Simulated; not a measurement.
# Mg4Zr4Sn4, a composed functional: a self-consistent calculation at fixed positions

Program: an electronic-structure code (development build), plane waves with its own PAW datasets. The cell is a known structure type with other elements put in, then strained and with its atoms displaced. It was generated, and needn't be a real material.

## Input

Lengths are in Å, energies in eV and positions fractional. Keys for the starting density, mixing and convergence are left out.

```yaml
crystal:
  lattice:
    - [7.145835, -0.152604, -0.048539]
    - [-0.090475, 4.312238, 0.057764]
    - [-0.053974, 0.108339, 8.137843]
  atoms:
    - { symbol: Mg, position: [0.681539, 0.237171, 0.052894] }
    - { symbol: Mg, position: [0.849346, 0.752365, 0.599625] }
    - { symbol: Mg, position: [0.145894, 0.173588, 0.417075] }
    - { symbol: Mg, position: [0.340881, 0.772661, 0.991798] }
    - { symbol: Zr, position: [0.50359, 0.199461, 0.684251] }
    - { symbol: Zr, position: [0.997753, 0.750074, 0.227542] }
    - { symbol: Zr, position: [0.99687, 0.264712, 0.845843] }
    - { symbol: Zr, position: [0.52026, 0.73194, 0.329827] }
    - { symbol: Sn, position: [0.242525, 0.257013, 0.075615] }
    - { symbol: Sn, position: [0.216315, 0.721978, 0.625084] }
    - { symbol: Sn, position: [0.734271, 0.182358, 0.397161] }
    - { symbol: Sn, position: [0.76754, 0.771686, 0.916845] }
kpoints:
  mp_grid: { grid: [3, 4, 3], shift: [0.0, 0.5, 0.5] }
magnetization:
  spin_polarized: false
scf:
  occupations: { method: fermi_dirac }
  lower_state_search: "off"
hamiltonian:
  pseudopotentials: { kind: paw }
  xc: { exchange: r2scan, correlation: pbe }
basis:
  ecutwfc: 500
```

## Result

- Free energy: -48635.5128 eV per cell, -4052.9594 eV per atom (its zero depends on the PAW datasets)
- Energy extrapolated to zero smearing: -48635.4453 eV per cell
- Valence electrons: 144
- k-points at the start of the run: 18
- Spin: not polarised

Electrons near each atom are the smooth valence density's integral over a sphere (radii in Å: Mg 1.40, Zr 1.40, Sn 1.40). The spheres may overlap, only waves up to 11 Å⁻¹ are summed, and the values aren't ionic charges.

| Atom | Electrons |
|---|---|
| Mg 1 | 9.32 |
| Mg 2 | 9.25 |
| Mg 3 | 9.22 |
| Mg 4 | 9.40 |
| Zr 5 | 9.87 |
| Zr 6 | 9.99 |
| Zr 7 | 10.18 |
| Zr 8 | 10.03 |
| Sn 9 | 12.73 |
| Sn 10 | 12.50 |
| Sn 11 | 12.69 |
| Sn 12 | 12.69 |

Long-wave Fourier components of the smooth valence density, as its integral over the cell times exp(-iG·r), in electrons:

| h k l | d, Å | Re | Im |
|---|---|---|---|
| 0 0 1 | 8.135 | 3.82 | -1.25 |
| 1 0 0 | 7.141 | 5.66 | 2.88 |
| 1 0 -1 | 5.400 | -1.23 | -3.73 |
| 1 0 1 | 5.333 | -1.05 | 0.51 |
| 0 1 0 | 4.308 | 10.1 | 1.97 |
| 0 0 2 | 4.068 | 14.9 | 1.31 |
| 0 1 1 | 3.849 | -9.65 | -6.37 |
| 0 1 -1 | 3.767 | 2.30 | -1.49 |
| 1 -1 0 | 3.759 | -1.31 | 1.62 |
| 1 1 0 | 3.622 | -1.40 | 6.58 |
| 2 0 0 | 3.570 | -21.1 | -5.15 |
| 1 0 -2 | 3.554 | 15.3 | -3.93 |
| 1 0 2 | 3.515 | -21.4 | 1.91 |
| 1 -1 -1 | 3.452 | 0.43 | 7.55 |

This state isn't known to be the ground state.
